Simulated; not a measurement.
# Mg3Sn2, PBE with spin-orbit coupling: a self-consistent calculation at fixed positions

Program: an electronic-structure code (development build), plane waves with its own PAW datasets. The cell is a known structure type with other elements put in, at an estimated volume. It was generated, and needn't be a real material.

## Input

Lengths are in Å, energies in eV and positions fractional. Keys for the starting density, mixing and convergence are left out.

```yaml
crystal:
  lattice:
    - [2.188511, 3.79061, 0.0]
    - [-2.188511, 3.79061, 0.0]
    - [0.0, 0.0, 6.916598]
  atoms:
    - { symbol: Mg, position: [0.0, 0.0, 0.0] }
    - { symbol: Sn, position: [0.3333, 0.3333, 0.235] }
    - { symbol: Sn, position: [0.6666, 0.6667, 0.765] }
    - { symbol: Mg, position: [0.3333, 0.3333, 0.635] }
    - { symbol: Mg, position: [0.6666, 0.6667, 0.365] }
kpoints:
  mp_grid: { grid: [5, 5, 3], shift: [0.0, 0.0, 0.5] }
magnetization:
  noncollinear: true
  spin_orbit: true
scf:
  occupations: { method: fermi_dirac }
hamiltonian:
  pseudopotentials: { kind: paw_fr }
  xc: pbe
basis:
  ecutwfc: 420
```

## Result

- Free energy: -17823.7793 eV per cell, -3564.7559 eV per atom (its zero depends on the PAW datasets)
- Energy extrapolated to zero smearing: -17823.7462 eV per cell
- Valence electrons: 58
- k-points at the start of the run: 24
- Spin: spinor wavefunctions, with every site's spin moment under 0.01 μB

Electrons near each atom are the smooth valence density's integral over a sphere (radii in Å: Mg 1.40, Sn 1.40). The spheres may overlap, only waves up to 11 Å⁻¹ are summed, and the values aren't ionic charges.

| Atom | Electrons |
|---|---|
| Mg 1 | 8.86 |
| Sn 2 | 12.46 |
| Sn 3 | 12.46 |
| Mg 4 | 9.14 |
| Mg 5 | 9.14 |

Long-wave Fourier components of the smooth valence density, as its integral over the cell times exp(-iG·r), in electrons:

| h k l | d, Å | Re | Im |
|---|---|---|---|
| 0 0 1 | 6.917 | -0.64 | 0.00 |
| 0 1 0 | 3.791 | -9.77 | 0.00 |
| 1 0 0 | 3.791 | -9.78 | -0.01 |
| 1 1 0 | 3.791 | -9.78 | -0.01 |
| 0 0 2 | 3.458 | -12.4 | 0.00 |
| 0 1 1 | 3.324 | 5.69 | 0.00 |
| 0 1 -1 | 3.324 | 17.1 | 0.00 |
| 1 0 1 | 3.324 | 5.69 | 0.00 |
| 1 0 -1 | 3.324 | 17.1 | 0.00 |
| 1 1 1 | 3.324 | 17.1 | 0.00 |
| 1 1 -1 | 3.324 | 5.69 | 0.00 |
| 0 1 2 | 2.555 | 0.69 | 0.00 |
| 0 1 -2 | 2.555 | 27.7 | 0.00 |
| 1 0 2 | 2.555 | 0.69 | 0.00 |

This state isn't known to be the ground state.
